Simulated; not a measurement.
# SrMnI3, r2SCAN: a self-consistent calculation at fixed positions

Program: an electronic-structure code (development build), plane waves with its own PAW datasets. The cell is a known structure type with other elements put in, then strained and with its atoms displaced. It was generated, and needn't be a real material.

## Input

Lengths are in Å, energies in eV and positions fractional. Keys for the starting density, mixing and convergence are left out.

```yaml
crystal:
  lattice:
    - [5.212394, 0.048815, -0.010996]
    - [0.048815, 5.258887, -0.074816]
    - [-0.010996, -0.074816, 5.352824]
  atoms:
    - { symbol: Sr, position: [0.98236, 0.978619, 0.004873] }
    - { symbol: Mn, position: [0.456302, 0.532367, 0.485672] }
    - { symbol: I, position: [0.013419, 0.526729, 0.487476] }
    - { symbol: I, position: [0.498768, 0.963231, 0.495584] }
    - { symbol: I, position: [0.489809, 0.536743, 0.995981] }
kpoints:
  mp_grid: { grid: [4, 4, 4], shift: [0.0, 0.0, 0.5] }
magnetization:
  spin_polarized: false
scf:
  occupations: { method: gaussian, width: 0.2499 }
  lower_state_search: "off"
hamiltonian:
  pseudopotentials: { kind: paw }
  xc: r2scan
basis:
  ecutwfc: 500
```

## Result

- Free energy: -30044.1569 eV per cell, -6008.8314 eV per atom (its zero depends on the PAW datasets)
- Energy extrapolated to zero smearing: -30044.1451 eV per cell
- Valence electrons: 76
- k-points at the start of the run: 32
- Spin: not polarised

Electrons near each atom are the smooth valence density's integral over a sphere (radii in Å: Sr 1.40, Mn 1.40, I 1.40). The spheres may overlap, only waves up to 11 Å⁻¹ are summed, and the values aren't ionic charges.

| Atom | Electrons |
|---|---|
| Sr 1 | 7.90 |
| Mn 2 | 14.99 |
| I 3 | 15.33 |
| I 4 | 15.34 |
| I 5 | 15.22 |

Long-wave Fourier components of the smooth valence density, as its integral over the cell times exp(-iG·r), in electrons:

| h k l | d, Å | Re | Im |
|---|---|---|---|
| 0 0 1 | 5.351 | -20.1 | -2.58 |
| 0 1 0 | 5.257 | -19.7 | 12.5 |
| 1 0 0 | 5.212 | -19.6 | -4.96 |
| 0 1 -1 | 3.804 | 5.16 | -4.80 |
| 1 0 -1 | 3.741 | 5.33 | 4.26 |
| 1 1 0 | 3.736 | 5.76 | 0.45 |
| 1 0 1 | 3.727 | 4.65 | 4.12 |
| 0 1 1 | 3.698 | 5.90 | -2.41 |
| 1 -1 0 | 3.667 | 3.83 | 10.3 |
| 1 1 -1 | 3.096 | 24.1 | -1.66 |
| 1 -1 1 | 3.049 | 25.7 | -3.22 |
| 1 1 1 | 3.031 | 24.1 | -1.22 |
| 1 -1 -1 | 3.001 | 24.6 | -3.85 |
| 0 0 2 | 2.676 | 40.6 | 3.90 |

This state isn't known to be the ground state.
